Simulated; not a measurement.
# La2Al4, r2SCAN: a self-consistent calculation at fixed positions

Program: an electronic-structure code (development build), plane waves with its own PAW datasets. The cell is a known structure type with other elements put in, then strained and with its atoms displaced. It was generated, and needn't be a real material.

## Input

Lengths are in Å, energies in eV and positions fractional. Keys for the starting density, mixing and convergence are left out.

```yaml
crystal:
  lattice:
    - [0.027518, 3.973484, 4.091464]
    - [4.131459, -0.032582, 4.151564]
    - [4.049544, 3.951669, 0.049332]
  atoms:
    - { symbol: La, position: [0.108252, 0.14161, 0.136329] }
    - { symbol: La, position: [0.843394, 0.912394, 0.855763] }
    - { symbol: Al, position: [0.428003, 0.483575, 0.503426] }
    - { symbol: Al, position: [0.988579, 0.492547, 0.517811] }
    - { symbol: Al, position: [0.435979, 0.555504, 0.952291] }
    - { symbol: Al, position: [0.49196, 0.961934, 0.544005] }
kpoints:
  mp_grid: { grid: [4, 4, 4], shift: [0.5, 0.0, 0.5] }
magnetization:
  spin_polarized: false
scf:
  occupations: { method: fermi_dirac }
  lower_state_search: "off"
hamiltonian:
  pseudopotentials: { kind: paw }
  xc: r2scan
basis:
  ecutwfc: 500
```

## Result

- Free energy: -14693.1293 eV per cell, -2448.8549 eV per atom (its zero depends on the PAW datasets)
- Energy extrapolated to zero smearing: -14693.0734 eV per cell
- Valence electrons: 34
- k-points at the start of the run: 32
- Spin: not polarised

Electrons near each atom are the smooth valence density's integral over a sphere (radii in Å: La 1.40, Al 1.40). The spheres may overlap, only waves up to 11 Å⁻¹ are summed, and the values aren't ionic charges.

| Atom | Electrons |
|---|---|
| La 1 | 8.30 |
| La 2 | 8.31 |
| Al 3 | 2.14 |
| Al 4 | 2.14 |
| Al 5 | 2.17 |
| Al 6 | 2.19 |

Long-wave Fourier components of the smooth valence density, as its integral over the cell times exp(-iG·r), in electrons:

| h k l | d, Å | Re | Im |
|---|---|---|---|
| 0 1 0 | 4.743 | 7.24 | -1.09 |
| 1 1 1 | 4.691 | -7.26 | -0.30 |
| 1 0 0 | 4.652 | 6.33 | 0.09 |
| 0 0 1 | 4.618 | 5.59 | 1.38 |
| 1 1 0 | 4.096 | 0.08 | 0.24 |
| 0 1 1 | 4.075 | -0.39 | 0.20 |
| 1 0 1 | 3.979 | -1.50 | -0.84 |
| 1 2 1 | 2.928 | -7.48 | 1.63 |
| 1 -1 0 | 2.866 | 6.62 | 2.80 |
| 0 1 -1 | 2.857 | 7.09 | -1.21 |
| 1 0 -1 | 2.851 | 6.98 | 1.10 |
| 2 1 1 | 2.850 | -7.07 | -1.05 |
| 1 1 2 | 2.828 | -7.02 | 0.39 |
| 1 2 0 | 2.485 | -3.56 | 0.54 |

This state isn't known to be the ground state.
